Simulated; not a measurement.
# Ba2Ti2O6, PBE +U: a self-consistent calculation at fixed positions

Program: an electronic-structure code (development build), plane waves with its own PAW datasets. The cell matches entry 9014627 of the Crystallography Open Database, at 0.970 times its volume per atom.

## Input

Lengths are in Å, energies in eV and positions fractional. Keys for the starting density, mixing and convergence are left out.

```yaml
crystal:
  lattice:
    - [-3.940274, 0.0, 0.0]
    - [0.0, -5.61354917, 5.63275264]
    - [0.0, 2.80677459, 2.81637632]
  atoms:
    - { symbol: Ba, position: [0.0, 0.0, 0.0] }
    - { symbol: Ba, position: [0.0, 0.5, 0.0] }
    - { symbol: Ti, position: [0.5, 0.25715, 0.5143] }
    - { symbol: Ti, position: [0.5, 0.75715, 0.5143] }
    - { symbol: O, position: [0.0, 0.2445, 0.489] }
    - { symbol: O, position: [0.0, 0.7445, 0.489] }
    - { symbol: O, position: [0.5, 0.496115, 0.50443] }
    - { symbol: O, position: [0.5, 0.996115, 0.50443] }
    - { symbol: O, position: [0.5, 0.252215, 0.99223] }
    - { symbol: O, position: [0.5, 0.752215, 0.99223] }
kpoints:
  mp_grid: { grid: [5, 3, 5], shift: [0.0, 0.5, 0.5] }
magnetization:
  spin_polarized: true
scf:
  occupations: { method: gaussian, width: 0.1291 }
hamiltonian:
  pseudopotentials: { kind: paw }
  xc: pbe
  hubbard:
    projectors: all-electron-ortho-atomic
    sites: [{ species: Ti, l: d, u_eff: 2.3 }]
basis:
  ecutwfc: 420
```

## Result

- Free energy: -20314.9403 eV per cell, -2031.4940 eV per atom (its zero depends on the PAW datasets)
- Energy extrapolated to zero smearing: -20314.9403 eV per cell
- Valence electrons: 80
- k-points at the start of the run: 24
- Spin: collinear, with every site's spin moment under 0.01 μB

Electrons near each atom are the smooth valence density's integral over a sphere (radii in Å: Ba 1.40, Ti 1.40, O 0.95). The spheres may overlap, only waves up to 11 Å⁻¹ are summed, and the values aren't ionic charges.

| Atom | Electrons |
|---|---|
| Ba 1 | 7.47 |
| Ba 2 | 7.47 |
| Ti 3 | 11.86 |
| Ti 4 | 11.86 |
| O 5 | 5.74 |
| O 6 | 5.74 |
| O 7 | 5.74 |
| O 8 | 5.74 |
| O 9 | 5.74 |
| O 10 | 5.74 |

Long-wave Fourier components of the smooth valence density, as its integral over the cell times exp(-iG·r), in electrons:

| h k l | d, Å | Re | Im |
|---|---|---|---|
| 0 0 1 | 3.976 | -16.9 | 1.65 |
| 0 2 0 | 3.976 | -16.9 | 1.65 |
| 1 0 0 | 3.940 | -17.0 | 0.00 |
| 0 2 1 | 2.816 | 10.6 | -1.66 |
| 0 2 -1 | 2.807 | 10.9 | 0.00 |
| 1 0 1 | 2.799 | 10.8 | -2.51 |
| 1 0 -1 | 2.799 | 10.8 | 2.51 |
| 1 2 0 | 2.799 | 10.8 | -2.51 |
| 1 -2 0 | 2.799 | 10.8 | 2.51 |
| 1 2 1 | 2.291 | 14.1 | 3.36 |
| 1 -2 -1 | 2.291 | 14.1 | -3.36 |
| 1 2 -1 | 2.286 | 13.9 | 0.00 |
| 1 -2 1 | 2.286 | 13.9 | 0.00 |
| 0 0 2 | 1.988 | 29.1 | -0.56 |

This state isn't known to be the ground state.
